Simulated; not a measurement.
# Eu2O2I2, PBEsol with spin-orbit coupling: a self-consistent calculation at fixed positions

Program: an electronic-structure code (development build), plane waves with its own PAW datasets. The cell matches entry 1534199 of the Crystallography Open Database, at 1.036 times its volume per atom.

## Input

Lengths are in Å, energies in eV and positions fractional. Keys for the starting density, mixing and convergence are left out.

```yaml
crystal:
  lattice:
    - [4.039788, 0.0, 0.0]
    - [0.0, 4.039788, 0.0]
    - [0.0, 0.0, 9.293636]
  atoms:
    - { symbol: Eu, position: [0.0, 0.5, 0.12], spin: 7, spin_axis: [0.0, 0.0, 1.0] }
    - { symbol: Eu, position: [0.5, 0.0, 0.88], spin: 7, spin_axis: [0.0, 0.0, 1.0] }
    - { symbol: O, position: [0.0, 0.0, 0.0] }
    - { symbol: O, position: [0.5, 0.5, 0.0] }
    - { symbol: I, position: [0.0, 0.5, 0.675] }
    - { symbol: I, position: [0.5, 0.0, 0.325] }
kpoints:
  mp_grid: { grid: [5, 5, 2], shift: [0.0, 0.0, 0.5] }
magnetization:
  noncollinear: true
  spin_orbit: true
scf:
  occupations: { method: fermi_dirac }
hamiltonian:
  pseudopotentials: { kind: paw_fr }
  xc: pbesol
basis:
  ecutwfc: 420
```

## Result

- Free energy: -33348.5251 eV per cell, -5558.0875 eV per atom (its zero depends on the PAW datasets)
- Energy extrapolated to zero smearing: -33348.3589 eV per cell
- Valence electrons: 80
- k-points at the start of the run: 6
- Spin: spinor wavefunctions
- Total spin moment of the cell: about (0.0, 0.0, 12.0) μB

Electrons near each atom are the smooth valence density's integral over a sphere (radii in Å: Eu 1.40, O 0.95, I 1.40). The spheres may overlap, only waves up to 11 Å⁻¹ are summed, and the values aren't ionic charges. The spin moments are the program's own, under a smooth weight round each atom that overlaps its neighbours', so an atom can show some of a neighbour's spin and they needn't add up to the total.

| Atom | Electrons | Spin moment (x, y, z), μB |
|---|---|---|
| Eu 1 | 14.79 | 0.00, 0.00, 5.89 |
| Eu 2 | 14.79 | 0.00, 0.00, 5.89 |
| O 3 | 5.67 | 0.00, 0.00, 0.07 |
| O 4 | 5.67 | 0.00, 0.00, 0.07 |
| I 5 | 15.08 | 0.00, 0.00, -0.05 |
| I 6 | 15.08 | 0.00, 0.00, -0.05 |

Long-wave Fourier components of the smooth valence density, as its integral over the cell times exp(-iG·r), in electrons:

| h k l | d, Å | Re | Im |
|---|---|---|---|
| 0 0 1 | 9.294 | 20.1 | 0.00 |
| 0 0 2 | 4.647 | -3.21 | 0.00 |
| 0 1 1 | 3.705 | 0.00 | -5.76 |
| 0 1 -1 | 3.705 | 0.00 | 5.76 |
| 1 0 1 | 3.705 | 0.00 | 5.76 |
| 1 0 -1 | 3.705 | 0.00 | -5.76 |
| 0 0 3 | 3.098 | 17.0 | 0.00 |
| 0 1 2 | 3.049 | 0.00 | 36.0 |
| 0 1 -2 | 3.049 | 0.00 | -36.0 |
| 1 0 2 | 3.049 | 0.00 | -36.0 |
| 1 0 -2 | 3.049 | 0.00 | 36.0 |
| 1 1 0 | 2.857 | -28.9 | 0.00 |
| 1 -1 0 | 2.857 | -28.9 | 0.00 |
| 1 1 1 | 2.731 | 4.04 | 0.00 |

This state isn't known to be the ground state.
